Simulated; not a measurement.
# I2, PBE: a self-consistent calculation at fixed positions

Program: an electronic-structure code (development build), plane waves with its own PAW datasets. The system is an isolated atom, molecule or cluster in a periodic box.

## Input

Lengths are in Å, energies in eV and positions fractional. Keys for the starting density, mixing and convergence are left out.

```yaml
crystal:
  lattice:
    - [8.916528, 0.0, 0.0]
    - [0.0, 11.028028, 0.0]
    - [0.0, 0.0, 10.508091]
  atoms:
    - { symbol: I, position: [0.337976, 0.223039, 0.463129] }
    - { symbol: I, position: [0.561737, 0.093718, 0.669813] }
kpoints:
  mp_grid: { grid: [1, 1, 1], shift: [0.0, 0.0, 0.0] }
magnetization:
  spin_polarized: false
scf:
  occupations: { method: fermi_dirac }
  lower_state_search: "off"
hamiltonian:
  pseudopotentials: { kind: paw }
  xc: pbe
basis:
  ecutwfc: 420
```

## Result

- Free energy: -15024.5754 eV per cell, -7512.2877 eV per atom (its zero depends on the PAW datasets)
- Energy extrapolated to zero smearing: -15024.5173 eV per cell
- Valence electrons: 34
- k-points at the start of the run: 1
- Spin: not polarised

Electrons near each atom are the smooth valence density's integral over a sphere (radii in Å: I 1.40). The spheres may overlap, only waves up to 11 Å⁻¹ are summed, and the values aren't ionic charges.

| Atom | Electrons |
|---|---|
| I 1 | 14.87 |
| I 2 | 14.87 |

Long-wave Fourier components of the smooth valence density, as its integral over the cell times exp(-iG·r), in electrons:

| h k l | d, Å | Re | Im |
|---|---|---|---|
| 0 1 0 | 11.028 | 16.2 | -25.0 |
| 0 0 1 | 10.508 | -23.6 | 10.5 |
| 1 0 0 | 8.916 | -23.0 | -7.50 |
| 0 1 1 | 7.607 | -4.70 | 29.5 |
| 0 1 -1 | 7.607 | -12.8 | 8.37 |
| 1 1 0 | 6.934 | -22.4 | 18.1 |
| 1 -1 0 | 6.934 | -3.50 | -13.1 |
| 1 0 1 | 6.799 | 6.63 | -0.68 |
| 1 0 -1 | 6.799 | 22.3 | 20.1 |
| 1 1 1 | 5.787 | 7.71 | -15.1 |
| 1 1 -1 | 5.787 | 26.1 | -7.00 |
| 1 -1 1 | 5.787 | -3.35 | -4.16 |
| 1 -1 -1 | 5.787 | -4.03 | 25.4 |
| 0 2 0 | 5.514 | -7.96 | -17.9 |

This state isn't known to be the ground state.
